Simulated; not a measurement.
# LuRu2Si2, a composed functional: a self-consistent calculation at fixed positions

Program: an electronic-structure code (development build), plane waves with its own PAW datasets. The cell is strained, with displaced atoms. It was generated, and needn't be a real material.

## Input

Lengths are in Å, energies in eV and positions fractional. Keys for the starting density, mixing and convergence are left out.

```yaml
crystal:
  lattice:
    - [-0.011718, 4.19081, 0.015839]
    - [4.3005, -0.011718, -0.03133]
    - [2.180078, 2.071504, -4.818386]
  atoms:
    - { symbol: Lu, position: [0.979988, 0.972977, 0.016971] }
    - { symbol: Ru, position: [0.761212, 0.243477, 0.479696] }
    - { symbol: Ru, position: [0.215544, 0.732236, 0.497645] }
    - { symbol: Si, position: [0.258603, 0.262479, 0.437105] }
    - { symbol: Si, position: [0.683606, 0.701268, 0.614996] }
kpoints:
  mp_grid: { grid: [5, 5, 4], shift: [0.0, 0.5, 0.5] }
magnetization:
  spin_polarized: false
scf:
  occupations: { method: fermi_dirac }
  lower_state_search: "off"
hamiltonian:
  pseudopotentials: { kind: paw }
  xc: { exchange: rpw86, correlation: pbe }
basis:
  ecutwfc: 420
```

## Result

- Free energy: -27939.2108 eV per cell, -5587.8422 eV per atom (its zero depends on the PAW datasets)
- Energy extrapolated to zero smearing: -27939.1511 eV per cell
- Valence electrons: 65
- k-points at the start of the run: 50
- Spin: not polarised

Electrons near each atom are the smooth valence density's integral over a sphere (radii in Å: Lu 1.40, Ru 1.40, Si 1.40). The spheres may overlap, only waves up to 11 Å⁻¹ are summed, and the values aren't ionic charges.

| Atom | Electrons |
|---|---|
| Lu 1 | 22.80 |
| Ru 2 | 16.04 |
| Ru 3 | 16.02 |
| Si 4 | 5.13 |
| Si 5 | 4.69 |

Long-wave Fourier components of the smooth valence density, as its integral over the cell times exp(-iG·r), in electrons:

| h k l | d, Å | Re | Im |
|---|---|---|---|
| 0 0 1 | 4.810 | -9.20 | -3.43 |
| 0 1 1 | 3.947 | 17.7 | 1.25 |
| 0 1 0 | 3.905 | 17.7 | 3.15 |
| 1 0 0 | 3.853 | 21.8 | 2.53 |
| 1 0 1 | 3.832 | 16.1 | 0.05 |
| 1 -1 0 | 3.009 | -0.13 | -0.51 |
| 1 1 1 | 2.993 | 0.06 | -0.77 |
| 0 1 2 | 2.589 | 17.8 | -0.62 |
| 1 -1 -1 | 2.569 | 30.7 | -0.49 |
| 1 0 -1 | 2.556 | 12.5 | 3.81 |
| 0 1 -1 | 2.553 | 17.1 | 4.42 |
| 1 1 2 | 2.547 | 30.0 | 5.99 |
| 1 0 2 | 2.538 | 16.7 | -1.34 |
| 1 1 0 | 2.536 | 29.4 | 6.58 |

This state isn't known to be the ground state.
